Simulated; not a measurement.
# PdCoO2, PBE +U: a self-consistent calculation at fixed positions

Program: an electronic-structure code (development build), plane waves with its own PAW datasets. The cell is strained, with displaced atoms. It was generated, and needn't be a real material.

## Input

Lengths are in Å, energies in eV and positions fractional. Keys for the starting density, mixing and convergence are left out.

```yaml
crystal:
  lattice:
    - [1.46925, 2.422478, -0.048666]
    - [-1.390585, 2.377061, 0.011178]
    - [-0.151589, -1.645188, 6.025909]
  atoms:
    - { symbol: Pd, position: [0.006505, 0.079173, 0.008821], spin: 1, spin_axis: [0.5185, 0.8549, -0.01717] }
    - { symbol: Co, position: [0.474757, 0.500813, 0.488366], spin: 3, spin_axis: [0.5185, 0.8549, -0.01717] }
    - { symbol: O, position: [0.07358, 0.113985, 0.328034] }
    - { symbol: O, position: [0.915289, 0.921034, 0.67808] }
kpoints:
  mp_grid: { grid: [7, 7, 3], shift: [0.0, 0.5, 0.5] }
magnetization:
  noncollinear: true
  spin_orbit: false
scf:
  occupations: { method: fermi_dirac }
hamiltonian:
  pseudopotentials: { kind: paw }
  xc: pbe
  hubbard:
    projectors: all-electron-ortho-atomic
    sites:
      - { species: Co, l: d, u_eff: 5.48 }
      - { species: Pd, l: d, u_eff: 1.96 }
basis:
  ecutwfc: 420
```

## Result

- Free energy: -13228.0750 eV per cell, -3307.0188 eV per atom (its zero depends on the PAW datasets)
- Energy extrapolated to zero smearing: -13228.0526 eV per cell
- Valence electrons: 47
- k-points at the start of the run: 147
- Spin: spinor wavefunctions
- Total spin moment of the cell: about (1.1, 1.8, 0.0) μB

Electrons near each atom are the smooth valence density's integral over a sphere (radii in Å: Pd 1.40, Co 1.39, O 0.95). The spheres may overlap, only waves up to 11 Å⁻¹ are summed, and the values aren't ionic charges. The spin moments are the program's own, under a smooth weight round each atom that overlaps its neighbours', so an atom can show some of a neighbour's spin and they needn't add up to the total.

| Atom | Electrons | Spin moment (x, y, z), μB |
|---|---|---|
| Pd 1 | 17.53 | -0.02, -0.03, 0.00 |
| Co 2 | 17.65 | 1.12, 1.85, -0.04 |
| O 3 | 5.82 | 0.15, 0.26, -0.01 |
| O 4 | 5.70 | 0.05, 0.08, 0.00 |

Eigenvalues of the Hubbard occupation matrices (spin and orbital together):

- Pd 1 4d: 0.62 0.68 0.94 0.94 0.97 0.97 0.98 0.98 0.99 0.99
- Co 2 3d: 0.07 0.19 0.23 0.82 0.93 0.99 0.99 0.99 0.99 0.99

Long-wave Fourier components of the smooth valence density, as its integral over the cell times exp(-iG·r), in electrons:

| h k l | d, Å | Re | Im |
|---|---|---|---|
| 0 0 1 | 6.009 | -4.54 | -1.89 |
| 0 0 2 | 3.005 | 18.7 | 0.71 |
| 1 0 0 | 2.452 | 5.18 | -1.93 |
| 1 0 -1 | 2.427 | 20.7 | 1.11 |
| 0 1 0 | 2.408 | 3.31 | -5.09 |
| 1 1 -1 | 2.382 | 1.67 | -5.39 |
| 0 1 -1 | 2.322 | 19.8 | -4.74 |
| 1 1 0 | 2.310 | 21.4 | -3.20 |
| 0 1 1 | 2.158 | 11.3 | -2.87 |
| 1 0 1 | 2.140 | 12.6 | 1.46 |
| 1 1 -2 | 2.130 | 11.0 | -3.04 |
| 1 0 -2 | 2.092 | -7.73 | 0.01 |
| 0 0 3 | 2.003 | 4.14 | -3.70 |
| 0 1 -2 | 1.984 | -8.21 | -0.93 |

A later search on this cell and these settings reached a state 67 meV per atom lower, so the state above isn't the ground state.
